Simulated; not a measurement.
# Cs3Cr3P6S21, r2SCAN: a self-consistent calculation at fixed positions

Program: an electronic-structure code (development build), plane waves with its own PAW datasets. The cell is a slab in vacuum. It was generated, and needn't be a real material.

## Input

Lengths are in Å, energies in eV and positions fractional. Keys for the starting density, mixing and convergence are left out.

```yaml
crystal:
  lattice:
    - [6.465299, 0.0, 0.0]
    - [-0.40536, 6.161363, 0.0]
    - [0.0, 0.0, 30.054243]
  atoms:
    - { symbol: Cs, position: [0.920913, 0.117404, 0.026317] }
    - { symbol: Cs, position: [0.002911, 0.258544, 0.246418] }
    - { symbol: Cs, position: [0.126126, 0.417251, 0.467399] }
    - { symbol: Cr, position: [0.545866, 0.605245, 0.136197] }
    - { symbol: Cr, position: [0.673979, 0.75538, 0.356689] }
    - { symbol: Cr, position: [0.774455, 0.889219, 0.576978] }
    - { symbol: P, position: [0.015854, 0.762, 0.152898] }
    - { symbol: P, position: [0.129554, 0.921216, 0.370416] }
    - { symbol: P, position: [0.234039, 0.055872, 0.596052] }
    - { symbol: P, position: [0.390566, 0.13723, 0.120351] }
    - { symbol: P, position: [0.516986, 0.284664, 0.338663] }
    - { symbol: P, position: [0.605212, 0.437625, 0.561766] }
    - { symbol: S, position: [0.756708, 0.783434, 0.195073] }
    - { symbol: S, position: [0.885909, 0.921576, 0.418563] }
    - { symbol: S, position: [0.000174, 0.079034, 0.6394] }
    - { symbol: S, position: [0.391678, 0.377939, 0.080499] }
    - { symbol: S, position: [0.508384, 0.514683, 0.298699] }
    - { symbol: S, position: [0.613797, 0.675556, 0.517091] }
    - { symbol: S, position: [0.903285, 0.59315, 0.101091] }
    - { symbol: S, position: [0.003177, 0.742803, 0.322976] }
    - { symbol: S, position: [0.11326, 0.880971, 0.541592] }
    - { symbol: S, position: [0.56455, 0.277846, 0.17244] }
    - { symbol: S, position: [0.668491, 0.418268, 0.394594] }
    - { symbol: S, position: [0.781171, 0.561804, 0.615163] }
    - { symbol: S, position: [0.255462, 0.675305, 0.183684] }
    - { symbol: S, position: [0.372009, 0.807886, 0.405115] }
    - { symbol: S, position: [0.486125, 0.975225, 0.624718] }
    - { symbol: S, position: [0.488226, 0.884165, 0.087423] }
    - { symbol: S, position: [0.601701, 0.023943, 0.30772] }
    - { symbol: S, position: [0.709722, 0.178655, 0.530594] }
    - { symbol: S, position: [0.076839, 0.090238, 0.136079] }
    - { symbol: S, position: [0.186063, 0.22982, 0.358645] }
    - { symbol: S, position: [0.294532, 0.372238, 0.577517] }
kpoints:
  mp_grid: { grid: [3, 3, 1], shift: [0.5, 0.0, 0.0] }
magnetization:
  spin_polarized: false
scf:
  occupations: { method: gaussian, width: 0.0215 }
  lower_state_search: "off"
hamiltonian:
  pseudopotentials: { kind: paw }
  xc: r2scan
basis:
  ecutwfc: 500
```

## Result

- Free energy: -50797.4373 eV per cell, -1539.3163 eV per atom (its zero depends on the PAW datasets)
- Energy extrapolated to zero smearing: -50797.4328 eV per cell
- Valence electrons: 225
- k-points at the start of the run: 5
- Spin: not polarised

Electrons near each atom are the smooth valence density's integral over a sphere (radii in Å: Cs 1.40, Cr 1.40, P 1.39, S 1.32). The spheres may overlap, only waves up to 11 Å⁻¹ are summed, and the values aren't ionic charges.

| Atom | Electrons |
|---|---|
| Cs 1 | 6.67 |
| Cs 2 | 6.69 |
| Cs 3 | 6.69 |
| Cr 4 | 13.54 |
| Cr 5 | 13.46 |
| Cr 6 | 13.40 |
| P 7 | 5.78 |
| P 8 | 5.82 |
| P 9 | 5.79 |
| P 10 | 5.85 |
| P 11 | 5.80 |
| P 12 | 5.67 |
| S 13 | 5.39 |
| S 14 | 5.35 |
| S 15 | 5.42 |
| S 16 | 5.69 |
| S 17 | 5.68 |
| S 18 | 5.51 |
| S 19 | 5.53 |
| S 20 | 5.60 |
| S 21 | 5.41 |
| S 22 | 5.46 |
| S 23 | 5.41 |
| S 24 | 5.40 |
| S 25 | 5.64 |
| S 26 | 5.46 |
| S 27 | 5.57 |
| S 28 | 5.60 |
| S 29 | 5.61 |
| S 30 | 5.54 |
| S 31 | 5.60 |
| S 32 | 5.65 |
| S 33 | 5.63 |

Long-wave Fourier components of the smooth valence density, as its integral over the cell times exp(-iG·r), in electrons:

| h k l | d, Å | Re | Im |
|---|---|---|---|
| 0 0 1 | 30.054 | -54.2 | -80.3 |
| 0 0 2 | 15.027 | 18.0 | -48.7 |
| 0 0 3 | 10.018 | -2.75 | -0.22 |
| 0 0 4 | 7.514 | -64.7 | -37.8 |
| 1 0 0 | 6.451 | -12.3 | 24.8 |
| 1 0 1 | 6.308 | 0.87 | -1.57 |
| 1 0 -1 | 6.308 | -6.02 | -26.8 |
| 0 1 0 | 6.161 | 9.15 | 18.7 |
| 0 1 1 | 6.036 | 0.66 | 2.92 |
| 0 1 -1 | 6.036 | -23.6 | -22.8 |
| 0 0 5 | 6.011 | 14.9 | 47.8 |
| 1 0 2 | 5.928 | 6.68 | 8.87 |
| 1 0 -2 | 5.928 | 2.41 | -2.10 |
| 0 1 2 | 5.701 | 5.86 | -5.12 |

This state isn't known to be the ground state.
